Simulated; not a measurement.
# Pr2Cr2O8, PBE: a self-consistent calculation at fixed positions

Program: an electronic-structure code (development build), plane waves with its own PAW datasets. The cell is a slab in vacuum. It was generated, and needn't be a real material.

## Input

Lengths are in Å, energies in eV and positions fractional. Keys for the starting density, mixing and convergence are left out.

```yaml
crystal:
  lattice:
    - [6.087568, 0.0, 0.0]
    - [-2.431522, -5.394459, 0.0]
    - [0.0, 0.0, 13.113434]
  atoms:
    - { symbol: Pr, position: [0.608566, 0.616131, 0.293368] }
    - { symbol: Pr, position: [0.124881, 0.61707, 0.093496] }
    - { symbol: Cr, position: [0.102953, 0.098829, 0.295022] }
    - { symbol: Cr, position: [0.631997, 0.110032, 0.105497] }
    - { symbol: O, position: [0.839362, 0.002769, 0.369775] }
    - { symbol: O, position: [0.365998, 0.053046, 0.027403] }
    - { symbol: O, position: [0.046927, 0.851453, 0.226692] }
    - { symbol: O, position: [0.528806, 0.838339, 0.169408] }
    - { symbol: O, position: [0.879934, 0.199642, 0.030929] }
    - { symbol: O, position: [0.222439, 0.367945, 0.226231] }
    - { symbol: O, position: [0.69751, 0.372237, 0.1723] }
    - { symbol: O, position: [0.375199, 0.174449, 0.368832] }
kpoints:
  mp_grid: { grid: [3, 4, 1], shift: [0.5, 0.0, 0.0] }
magnetization:
  spin_polarized: false
scf:
  occupations: { method: fermi_dirac }
  lower_state_search: "off"
hamiltonian:
  pseudopotentials: { kind: paw }
  xc: pbe
basis:
  ecutwfc: 420
```

## Result

- Free energy: -25170.4133 eV per cell, -2097.5344 eV per atom (its zero depends on the PAW datasets)
- Energy extrapolated to zero smearing: -25169.8563 eV per cell
- Valence electrons: 102
- k-points at the start of the run: 7
- Spin: not polarised

Electrons near each atom are the smooth valence density's integral over a sphere (radii in Å: Pr 1.40, Cr 1.40, O 0.95). The spheres may overlap, only waves up to 11 Å⁻¹ are summed, and the values aren't ionic charges.

| Atom | Electrons |
|---|---|
| Pr 1 | 10.43 |
| Pr 2 | 10.34 |
| Cr 3 | 15.81 |
| Cr 4 | 15.88 |
| O 5 | 5.60 |
| O 6 | 5.53 |
| O 7 | 5.77 |
| O 8 | 5.77 |
| O 9 | 5.64 |
| O 10 | 5.72 |
| O 11 | 5.72 |
| O 12 | 5.52 |

Long-wave Fourier components of the smooth valence density, as its integral over the cell times exp(-iG·r), in electrons:

| h k l | d, Å | Re | Im |
|---|---|---|---|
| 0 0 1 | 13.113 | 24.7 | -72.9 |
| 0 0 2 | 6.557 | -19.7 | -15.3 |
| 1 0 0 | 5.550 | -0.93 | 0.45 |
| 0 1 0 | 5.394 | 18.9 | -13.3 |
| 1 0 1 | 5.111 | -3.59 | 2.72 |
| 1 0 -1 | 5.111 | -2.74 | 2.87 |
| 1 -1 0 | 5.039 | 0.87 | 0.87 |
| 0 1 1 | 4.989 | -4.39 | -13.8 |
| 0 1 -1 | 4.989 | 7.43 | 6.52 |
| 1 -1 1 | 4.704 | -30.0 | -9.32 |
| 1 -1 -1 | 4.704 | -30.7 | 13.0 |
| 0 0 3 | 4.371 | 10.3 | -6.96 |
| 1 0 2 | 4.236 | 2.44 | 9.88 |
| 1 0 -2 | 4.236 | -8.86 | -2.47 |

This state isn't known to be the ground state.
